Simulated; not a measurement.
# Bi2F2O2LaZn, PBE: a self-consistent calculation at fixed positions

Program: an electronic-structure code (development build), plane waves with its own PAW datasets. The cell is a stack of two films. It was generated, and needn't be a real material.

## Input

Lengths are in Å, energies in eV and positions fractional. Keys for the starting density, mixing and convergence are left out.

```yaml
crystal:
  lattice:
    - [3.748274, 0.012912, 0.04186]
    - [-0.012912, -3.736064, 0.019661]
    - [0.119488, -0.056121, 10.822273]
  atoms:
    - { symbol: Bi, position: [0.043258, 0.182269, 0.280486] }
    - { symbol: Bi, position: [0.535394, 0.663356, 0.045234] }
    - { symbol: F, position: [0.040749, 0.182509, 0.541597] }
    - { symbol: F, position: [0.534434, 0.676202, 0.359065] }
    - { symbol: O, position: [0.539106, 0.17709, 0.157844] }
    - { symbol: O, position: [0.021293, 0.675007, 0.155934] }
    - { symbol: La, position: [0.10753, 0.089309, 0.873207] }
    - { symbol: Zn, position: [0.644654, 0.557093, 0.700119] }
kpoints:
  mp_grid: { grid: [5, 5, 2], shift: [0.0, 0.0, 0.0] }
magnetization:
  spin_polarized: false
scf:
  occupations: { method: fermi_dirac }
  lower_state_search: "off"
hamiltonian:
  pseudopotentials: { kind: paw }
  xc: pbe
basis:
  ecutwfc: 420
```

## Result

- Free energy: -37110.6415 eV per cell, -4638.8302 eV per atom (its zero depends on the PAW datasets)
- Energy extrapolated to zero smearing: -37110.5884 eV per cell
- Valence electrons: 79
- k-points at the start of the run: 26
- Spin: not polarised

Electrons near each atom are the smooth valence density's integral over a sphere (radii in Å: Bi 1.40, F 0.96, O 0.95, La 1.40, Zn 1.40). The spheres may overlap, only waves up to 11 Å⁻¹ are summed, and the values aren't ionic charges.

| Atom | Electrons |
|---|---|
| Bi 1 | 12.57 |
| Bi 2 | 13.02 |
| F 3 | 6.57 |
| F 4 | 6.63 |
| O 5 | 5.72 |
| O 6 | 5.71 |
| La 7 | 8.36 |
| Zn 8 | 10.87 |

Long-wave Fourier components of the smooth valence density, as its integral over the cell times exp(-iG·r), in electrons:

| h k l | d, Å | Re | Im |
|---|---|---|---|
| 0 0 1 | 10.820 | 9.62 | -12.9 |
| 0 0 2 | 5.410 | -9.24 | -7.25 |
| 1 0 0 | 3.748 | -1.65 | 3.80 |
| 0 1 0 | 3.736 | -5.42 | -0.18 |
| 0 0 3 | 3.607 | 5.86 | -1.24 |
| 1 0 1 | 3.566 | -12.2 | -3.75 |
| 0 1 1 | 3.543 | -2.01 | 3.49 |
| 0 1 -1 | 3.520 | 1.15 | 12.8 |
| 1 0 -1 | 3.517 | -3.01 | 1.61 |
| 1 0 2 | 3.113 | 2.95 | 1.56 |
| 0 1 2 | 3.089 | 5.21 | 13.0 |
| 0 1 -2 | 3.059 | -0.48 | -3.05 |
| 1 0 -2 | 3.049 | -10.4 | -8.68 |
| 0 0 4 | 2.705 | -0.49 | -4.21 |

This state isn't known to be the ground state.
